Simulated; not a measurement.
# Si2Be2K2, a composed functional: a self-consistent calculation at fixed positions

Program: an electronic-structure code (development build), plane waves with its own PAW datasets. The cell is a known structure type with other elements put in, at an estimated volume. It was generated, and needn't be a real material.

## Input

Lengths are in Å, energies in eV and positions fractional. Keys for the starting density, mixing and convergence are left out.

```yaml
crystal:
  lattice:
    - [4.236722, 0.0, 0.0]
    - [-2.118361, 3.66911, 0.0]
    - [0.0, 0.0, 9.528536]
  atoms:
    - { symbol: Si, position: [0.3333, 0.6667, 0.25] }
    - { symbol: Si, position: [0.6666, 0.3333, 0.75] }
    - { symbol: Be, position: [0.3333, 0.6667, 0.75] }
    - { symbol: Be, position: [0.6666, 0.3333, 0.25] }
    - { symbol: K, position: [0.0, 0.0, 0.0] }
    - { symbol: K, position: [0.0, 0.0, 0.5] }
kpoints:
  mp_grid: { grid: [5, 5, 2], shift: [0.0, 0.0, 0.5] }
magnetization:
  spin_polarized: false
scf:
  occupations: { method: gaussian, width: 0.0147 }
  lower_state_search: "off"
hamiltonian:
  pseudopotentials: { kind: paw }
  xc: { exchange: { rpbe: 0.88, pbe: 0.12 }, correlation: lyp }
basis:
  ecutwfc: 420
```

## Result

- Free energy: -4549.0124 eV per cell, -758.1687 eV per atom (its zero depends on the PAW datasets)
- Energy extrapolated to zero smearing: -4549.0108 eV per cell
- Valence electrons: 30
- k-points at the start of the run: 9
- Spin: not polarised

Electrons near each atom are the smooth valence density's integral over a sphere (radii in Å: Si 1.40, Be 1.31, K 1.40). The spheres may overlap, only waves up to 11 Å⁻¹ are summed, and the values aren't ionic charges.

| Atom | Electrons |
|---|---|
| Si 1 | 3.11 |
| Si 2 | 3.11 |
| Be 3 | 1.61 |
| Be 4 | 1.61 |
| K 5 | 7.87 |
| K 6 | 7.87 |

Long-wave Fourier components of the smooth valence density, as its integral over the cell times exp(-iG·r), in electrons:

| h k l | d, Å | Re | Im |
|---|---|---|---|
| 0 0 2 | 4.764 | 6.01 | 0.00 |
| 0 1 0 | 3.669 | 9.29 | 0.00 |
| 1 0 0 | 3.669 | 9.29 | 0.00 |
| 1 -1 0 | 3.669 | 9.29 | 0.00 |
| 0 1 1 | 3.424 | 1.34 | 0.00 |
| 0 1 -1 | 3.424 | -1.34 | 0.00 |
| 1 0 1 | 3.424 | -1.34 | 0.00 |
| 1 0 -1 | 3.424 | 1.34 | 0.00 |
| 1 -1 1 | 3.424 | 1.34 | 0.00 |
| 1 -1 -1 | 3.424 | -1.34 | 0.00 |
| 0 1 2 | 2.907 | 11.3 | 0.00 |
| 0 1 -2 | 2.907 | 11.3 | 0.00 |
| 1 0 2 | 2.907 | 11.3 | 0.00 |
| 1 0 -2 | 2.907 | 11.3 | 0.00 |

This state isn't known to be the ground state.
